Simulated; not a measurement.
# Cu3VSe4, PBE: a self-consistent calculation at fixed positions

Program: an electronic-structure code (development build), plane waves with its own PAW datasets. The cell is a known structure type with other elements put in, at an estimated volume. It was generated, and needn't be a real material.

## Input

Lengths are in Å, energies in eV and positions fractional. Keys for the starting density, mixing and convergence are left out.

```yaml
crystal:
  lattice:
    - [5.659178, 0.0, 0.0]
    - [0.0, 5.659178, 0.0]
    - [0.0, 0.0, 5.659178]
  atoms:
    - { symbol: Cu, position: [0.5, 0.0, 0.0] }
    - { symbol: Cu, position: [0.0, 0.5, 0.0] }
    - { symbol: Cu, position: [0.0, 0.0, 0.5] }
    - { symbol: V, position: [0.0, 0.0, 0.0] }
    - { symbol: Se, position: [0.2372, 0.2372, 0.2372] }
    - { symbol: Se, position: [0.2372, 0.7628, 0.7628] }
    - { symbol: Se, position: [0.7628, 0.7628, 0.2372] }
    - { symbol: Se, position: [0.7628, 0.2372, 0.7628] }
kpoints:
  mp_grid: { grid: [3, 3, 3], shift: [0.5, 0.5, 0.5] }
magnetization:
  spin_polarized: false
scf:
  occupations: { method: gaussian, width: 0.0271 }
  lower_state_search: "off"
hamiltonian:
  pseudopotentials: { kind: paw }
  xc: pbe
basis:
  ecutwfc: 420
```

## Result

- Free energy: -44668.1316 eV per cell, -5583.5164 eV per atom (its zero depends on the PAW datasets)
- Energy extrapolated to zero smearing: -44668.1316 eV per cell
- Valence electrons: 134
- k-points at the start of the run: 4
- Spin: not polarised

Electrons near each atom are the smooth valence density's integral over a sphere (radii in Å: Cu 1.40, V 1.40, Se 1.40). The spheres may overlap, only waves up to 11 Å⁻¹ are summed, and the values aren't ionic charges.

| Atom | Electrons |
|---|---|
| Cu 1 | 18.63 |
| Cu 2 | 18.63 |
| Cu 3 | 18.63 |
| V 4 | 12.58 |
| Se 5 | 15.18 |
| Se 6 | 15.18 |
| Se 7 | 15.18 |
| Se 8 | 15.18 |

Long-wave Fourier components of the smooth valence density, as its integral over the cell times exp(-iG·r), in electrons:

| h k l | d, Å | Re | Im |
|---|---|---|---|
| 0 0 1 | 5.659 | 33.2 | 0.00 |
| 0 1 0 | 5.659 | 33.2 | 0.00 |
| 1 0 0 | 5.659 | 33.2 | 0.00 |
| 0 1 1 | 4.002 | -5.96 | 0.00 |
| 0 1 -1 | 4.002 | -5.96 | 0.00 |
| 1 0 1 | 4.002 | -5.96 | 0.00 |
| 1 0 -1 | 4.002 | -5.96 | 0.00 |
| 1 1 0 | 4.002 | -5.96 | 0.00 |
| 1 -1 0 | 4.002 | -5.96 | 0.00 |
| 1 1 1 | 3.267 | -36.4 | 45.3 |
| 1 1 -1 | 3.267 | -36.4 | -45.3 |
| 1 -1 1 | 3.267 | -36.4 | -45.3 |
| 1 -1 -1 | 3.267 | -36.4 | 45.3 |
| 0 0 2 | 2.830 | 9.14 | 0.00 |

This state isn't known to be the ground state.
